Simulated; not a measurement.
# S8Pd2P2Sc2, a composed functional: a self-consistent calculation at fixed positions

Program: an electronic-structure code (development build), plane waves with its own PAW datasets. The cell is a known structure type with other elements put in, at an estimated volume. It was generated, and needn't be a real material.

## Input

Lengths are in Å, energies in eV and positions fractional. Keys for the starting density, mixing and convergence are left out.

```yaml
crystal:
  lattice:
    - [0.0, 7.24247967, 0.0]
    - [7.24247967, 0.0, 0.0]
    - [3.62124033, 3.62124033, -6.06106961]
  atoms:
    - { symbol: S, position: [0.29176, 0.491, 0.71724] }
    - { symbol: S, position: [0.491, 0.991, 0.71724] }
    - { symbol: S, position: [0.991, 0.79176, 0.71724] }
    - { symbol: S, position: [0.79176, 0.29176, 0.71724] }
    - { symbol: S, position: [0.20824, 0.70824, 0.28276] }
    - { symbol: S, position: [0.009, 0.20824, 0.28276] }
    - { symbol: S, position: [0.509, 0.009, 0.28276] }
    - { symbol: S, position: [0.70824, 0.509, 0.28276] }
    - { symbol: Pd, position: [0.0, 0.5, 0.0] }
    - { symbol: Pd, position: [0.5, 0.0, 0.0] }
    - { symbol: P, position: [0.25, 0.75, 0.5] }
    - { symbol: P, position: [0.75, 0.25, 0.5] }
    - { symbol: Sc, position: [0.25, 0.25, 0.5] }
    - { symbol: Sc, position: [0.75, 0.75, 0.5] }
kpoints:
  mp_grid: { grid: [3, 3, 3], shift: [0.0, 0.0, 0.5] }
magnetization:
  spin_polarized: false
scf:
  occupations: { method: gaussian, width: 0.0603 }
  lower_state_search: "off"
hamiltonian:
  pseudopotentials: { kind: paw }
  xc: { exchange: rpbe, correlation: lyp }
basis:
  ecutwfc: 420
```

## Result

- Free energy: -27015.3879 eV per cell, -1929.6706 eV per atom (its zero depends on the PAW datasets)
- Energy extrapolated to zero smearing: -27015.3800 eV per cell
- Valence electrons: 116
- k-points at the start of the run: 6
- Spin: not polarised

Electrons near each atom are the smooth valence density's integral over a sphere (radii in Å: S 1.32, Pd 1.40, P 1.39, Sc 1.40). The spheres may overlap, only waves up to 11 Å⁻¹ are summed, and the values aren't ionic charges.

| Atom | Electrons |
|---|---|
| S 1 | 5.61 |
| S 2 | 5.61 |
| S 3 | 5.61 |
| S 4 | 5.61 |
| S 5 | 5.61 |
| S 6 | 5.61 |
| S 7 | 5.61 |
| S 8 | 5.61 |
| Pd 9 | 17.67 |
| Pd 10 | 17.67 |
| P 11 | 5.79 |
| P 12 | 5.79 |
| Sc 13 | 9.25 |
| Sc 14 | 9.25 |

Long-wave Fourier components of the smooth valence density, as its integral over the cell times exp(-iG·r), in electrons:

| h k l | d, Å | Re | Im |
|---|---|---|---|
| 0 0 1 | 6.061 | -1.86 | 0.00 |
| 1 -1 0 | 5.121 | -32.6 | 0.00 |
| 1 1 1 | 5.121 | -32.6 | 0.00 |
| 1 -1 1 | 3.912 | -35.5 | 0.00 |
| 1 -1 -1 | 3.912 | -35.5 | 0.00 |
| 1 1 0 | 3.912 | -35.5 | 0.00 |
| 1 1 2 | 3.912 | -35.5 | 0.00 |
| 0 2 1 | 3.621 | 36.9 | 0.00 |
| 2 0 1 | 3.621 | 36.9 | 0.00 |
| 1 2 1 | 3.129 | 10.8 | 0.00 |
| 1 2 2 | 3.129 | 10.8 | 0.00 |
| 1 -2 0 | 3.129 | -10.8 | 0.00 |
| 1 -2 -1 | 3.129 | -10.8 | 0.00 |
| 2 1 1 | 3.129 | -10.8 | 0.00 |

This state isn't known to be the ground state.
